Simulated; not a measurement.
# Rh6Ta2, r2SCAN: a self-consistent calculation at fixed positions

Program: an electronic-structure code (development build), plane waves with its own PAW datasets. The cell matches entry 1537859 of the Crystallography Open Database, at 0.969 times its volume per atom.

## Input

Lengths are in Å, energies in eV and positions fractional. Keys for the starting density, mixing and convergence are left out.

```yaml
crystal:
  lattice:
    - [3.81924242, 0.0, 0.0]
    - [0.0, 3.81924242, 0.0]
    - [0.0, 0.0, 7.63848484]
  atoms:
    - { symbol: Rh, position: [0.0, 0.5, 0.25], spin: 1.0 }
    - { symbol: Rh, position: [0.0, 0.5, 0.75], spin: 1.0 }
    - { symbol: Rh, position: [0.5, 0.0, 0.25], spin: 1.0 }
    - { symbol: Rh, position: [0.5, 0.0, 0.75], spin: 1.0 }
    - { symbol: Rh, position: [0.5, 0.5, 0.0], spin: 1.0 }
    - { symbol: Rh, position: [0.5, 0.5, 0.5], spin: 1.0 }
    - { symbol: Ta, position: [0.0, 0.0, 0.0] }
    - { symbol: Ta, position: [0.0, 0.0, 0.5] }
kpoints:
  mp_grid: { grid: [5, 5, 3], shift: [0.0, 0.0, 0.0] }
magnetization:
  spin_polarized: true
scf:
  occupations: { method: gaussian, width: 0.12 }
hamiltonian:
  pseudopotentials: { kind: paw }
  xc: r2scan
basis:
  ecutwfc: 500
```

## Result

- Free energy: -58385.3228 eV per cell, -7298.1653 eV per atom (its zero depends on the PAW datasets)
- Energy extrapolated to zero smearing: -58385.3098 eV per cell
- Valence electrons: 128
- k-points at the start of the run: 12
- Spin: collinear, with every site's spin moment under 0.01 μB

Electrons near each atom are the smooth valence density's integral over a sphere (radii in Å: Rh 1.40, Ta 1.40). The spheres may overlap, only waves up to 11 Å⁻¹ are summed, and the values aren't ionic charges.

| Atom | Electrons |
|---|---|
| Rh 1 | 16.65 |
| Rh 2 | 16.65 |
| Rh 3 | 16.65 |
| Rh 4 | 16.65 |
| Rh 5 | 16.65 |
| Rh 6 | 16.65 |
| Ta 7 | 11.39 |
| Ta 8 | 11.39 |

Long-wave Fourier components of the smooth valence density, as its integral over the cell times exp(-iG·r), in electrons:

| h k l | d, Å | Re | Im |
|---|---|---|---|
| 0 0 2 | 3.819 | -8.78 | 0.00 |
| 0 1 0 | 3.819 | -8.77 | 0.00 |
| 1 0 0 | 3.819 | -8.77 | 0.00 |
| 0 1 2 | 2.701 | -8.06 | 0.00 |
| 0 1 -2 | 2.701 | -8.06 | 0.00 |
| 1 0 2 | 2.701 | -8.06 | 0.00 |
| 1 0 -2 | 2.701 | -8.06 | 0.00 |
| 1 1 0 | 2.701 | -8.05 | 0.00 |
| 1 -1 0 | 2.701 | -8.05 | 0.00 |
| 1 1 2 | 2.205 | 54.1 | 0.00 |
| 1 1 -2 | 2.205 | 54.1 | 0.00 |
| 1 -1 2 | 2.205 | 54.1 | 0.00 |
| 1 -1 -2 | 2.205 | 54.1 | 0.00 |
| 0 0 4 | 1.910 | 43.1 | 0.00 |

This state isn't known to be the ground state.
